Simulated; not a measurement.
# Lu4K2, PBE with spin-orbit coupling: a self-consistent calculation at fixed positions

Program: an electronic-structure code (development build), plane waves with its own PAW datasets. The cell is a known structure type with other elements put in, then strained and with its atoms displaced. It was generated, and needn't be a real material.

## Input

Lengths are in Å, energies in eV and positions fractional. Keys for the starting density, mixing and convergence are left out.

```yaml
crystal:
  lattice:
    - [4.281856, -0.01672, 0.012777]
    - [-0.01672, 4.279094, -0.019226]
    - [0.026069, -0.039226, 8.744282]
  atoms:
    - { symbol: Lu, position: [0.969842, 0.949528, 0.012596] }
    - { symbol: Lu, position: [0.466634, 0.486807, 0.02131] }
    - { symbol: Lu, position: [0.527698, 0.014736, 0.659025] }
    - { symbol: Lu, position: [0.002205, 0.510472, 0.364177] }
    - { symbol: K, position: [0.501752, 0.981733, 0.264992] }
    - { symbol: K, position: [0.013954, 0.529568, 0.709606] }
kpoints:
  mp_grid: { grid: [4, 4, 2], shift: [0.0, 0.5, 0.5] }
magnetization:
  noncollinear: true
  spin_orbit: true
scf:
  occupations: { method: fermi_dirac, width: 0.0123 }
hamiltonian:
  pseudopotentials: { kind: paw_fr }
  xc: pbe
basis:
  ecutwfc: 420
```

## Result

- Free energy: -62066.2874 eV per cell, -10344.3812 eV per atom (its zero depends on the PAW datasets)
- Energy extrapolated to zero smearing: -62066.2847 eV per cell
- Valence electrons: 118
- k-points at the start of the run: 16
- Spin: spinor wavefunctions, with every site's spin moment under 0.01 μB

Electrons near each atom are the smooth valence density's integral over a sphere (radii in Å: Lu 1.40, K 1.40). The spheres may overlap, only waves up to 11 Å⁻¹ are summed, and the values aren't ionic charges.

| Atom | Electrons |
|---|---|
| Lu 1 | 23.08 |
| Lu 2 | 23.07 |
| Lu 3 | 22.78 |
| Lu 4 | 22.79 |
| K 5 | 8.16 |
| K 6 | 8.12 |

Long-wave Fourier components of the smooth valence density, as its integral over the cell times exp(-iG·r), in electrons:

| h k l | d, Å | Re | Im |
|---|---|---|---|
| 0 0 1 | 8.744 | 15.9 | -3.20 |
| 0 0 2 | 4.372 | 16.6 | -8.92 |
| 1 0 0 | 4.282 | 0.39 | 2.32 |
| 0 1 0 | 4.279 | -0.91 | 6.05 |
| 0 1 -1 | 3.857 | 0.07 | -16.0 |
| 1 0 1 | 3.854 | -5.88 | -19.7 |
| 1 0 -1 | 3.837 | -0.46 | 16.0 |
| 0 1 1 | 3.830 | 4.77 | 24.5 |
| 0 1 -2 | 3.072 | -4.00 | 30.5 |
| 1 0 2 | 3.068 | 7.97 | 29.8 |
| 1 0 -2 | 3.050 | 3.35 | -32.0 |
| 0 1 2 | 3.044 | -7.45 | -24.1 |
| 1 -1 0 | 3.038 | -10.0 | 0.62 |
| 1 1 0 | 3.015 | -11.8 | 19.9 |

This state isn't known to be the ground state.
